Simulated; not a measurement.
# Cl12Mo4, PBE: a self-consistent calculation at fixed positions

Program: an electronic-structure code (development build), plane waves with its own PAW datasets. The cell is a crystal's, with a point defect. It was generated, and needn't be a real material.

## Input

Lengths are in Å, energies in eV and positions fractional. Keys for the starting density, mixing and convergence are left out.

```yaml
crystal:
  lattice:
    - [3.098511, 4.831067, -0.077629]
    - [2.998567, -4.768793, 0.052731]
    - [0.255649, 0.16024, -11.884321]
  atoms:
    - { symbol: Cl, position: [0.005455, 0.646165, 0.612108] }
    - { symbol: Mo, position: [0.346346, 0.008273, 0.888137] }
    - { symbol: Cl, position: [0.023317, 0.328696, 0.386818] }
    - { symbol: Cl, position: [0.652293, 0.973521, 0.115521] }
    - { symbol: Cl, position: [0.03924, 0.993875, 0.745678] }
    - { symbol: Mo, position: [0.965829, 0.015531, 0.252465] }
    - { symbol: Cl, position: [0.691479, 0.017836, 0.637477] }
    - { symbol: Cl, position: [0.992041, 0.315236, 0.86467] }
    - { symbol: Cl, position: [0.325117, 0.997247, 0.361224] }
    - { symbol: Cl, position: [0.01563, 0.685216, 0.139554] }
    - { symbol: Mo, position: [0.328663, 0.70464, 0.746395] }
    - { symbol: Mo, position: [0.686801, 0.29259, 0.246152] }
    - { symbol: Cl, position: [0.34802, 0.358334, 0.639445] }
    - { symbol: Cl, position: [0.650022, 0.66123, 0.868682] }
    - { symbol: Cl, position: [0.64208, 0.641626, 0.367157] }
    - { symbol: Cl, position: [0.360067, 0.355682, 0.138666] }
kpoints:
  mp_grid: { grid: [4, 4, 2], shift: [0.0, 0.0, 0.5] }
magnetization:
  spin_polarized: false
scf:
  occupations: { method: fermi_dirac }
  lower_state_search: "off"
hamiltonian:
  pseudopotentials: { kind: paw }
  xc: pbe
basis:
  ecutwfc: 420
```

## Result

- Free energy: -32781.3992 eV per cell, -2048.8375 eV per atom (its zero depends on the PAW datasets)
- Energy extrapolated to zero smearing: -32781.1876 eV per cell
- Valence electrons: 140
- k-points at the start of the run: 16
- Spin: not polarised

Electrons near each atom are the smooth valence density's integral over a sphere (radii in Å: Cl 1.28, Mo 1.40). The spheres may overlap, only waves up to 11 Å⁻¹ are summed, and the values aren't ionic charges.

| Atom | Electrons |
|---|---|
| Cl 1 | 6.21 |
| Mo 2 | 12.42 |
| Cl 3 | 6.27 |
| Cl 4 | 6.33 |
| Cl 5 | 6.30 |
| Mo 6 | 12.68 |
| Cl 7 | 6.22 |
| Cl 8 | 6.19 |
| Cl 9 | 6.26 |
| Cl 10 | 6.29 |
| Mo 11 | 12.73 |
| Mo 12 | 12.64 |
| Cl 13 | 6.28 |
| Cl 14 | 6.20 |
| Cl 15 | 6.22 |
| Cl 16 | 6.24 |

Long-wave Fourier components of the smooth valence density, as the integral over the cell of the density times exp(-iG·r), in electrons:

| h k l | d, Å | Re | Im |
|---|---|---|---|
| 0 0 1 | 11.880 | 4.66 | -2.64 |
| 0 0 2 | 5.940 | -43.3 | 4.81 |
| 1 0 0 | 5.192 | 1.08 | -4.09 |
| 0 1 0 | 5.098 | 14.1 | -1.15 |
| 1 0 1 | 4.821 | 17.7 | -9.96 |
| 1 -1 0 | 4.798 | -2.63 | 0.12 |
| 0 1 1 | 4.697 | -12.2 | -1.69 |
| 1 0 -1 | 4.696 | -28.4 | 5.15 |
| 0 1 -1 | 4.674 | 25.6 | 2.85 |
| 1 -1 1 | 4.491 | -11.1 | -11.1 |
| 1 -1 -1 | 4.408 | 6.58 | 2.95 |
| 1 0 2 | 3.981 | 0.59 | -4.25 |
| 0 0 3 | 3.960 | -1.95 | 10.1 |
| 0 1 2 | 3.882 | -5.24 | 7.36 |

This state isn't known to be the ground state.
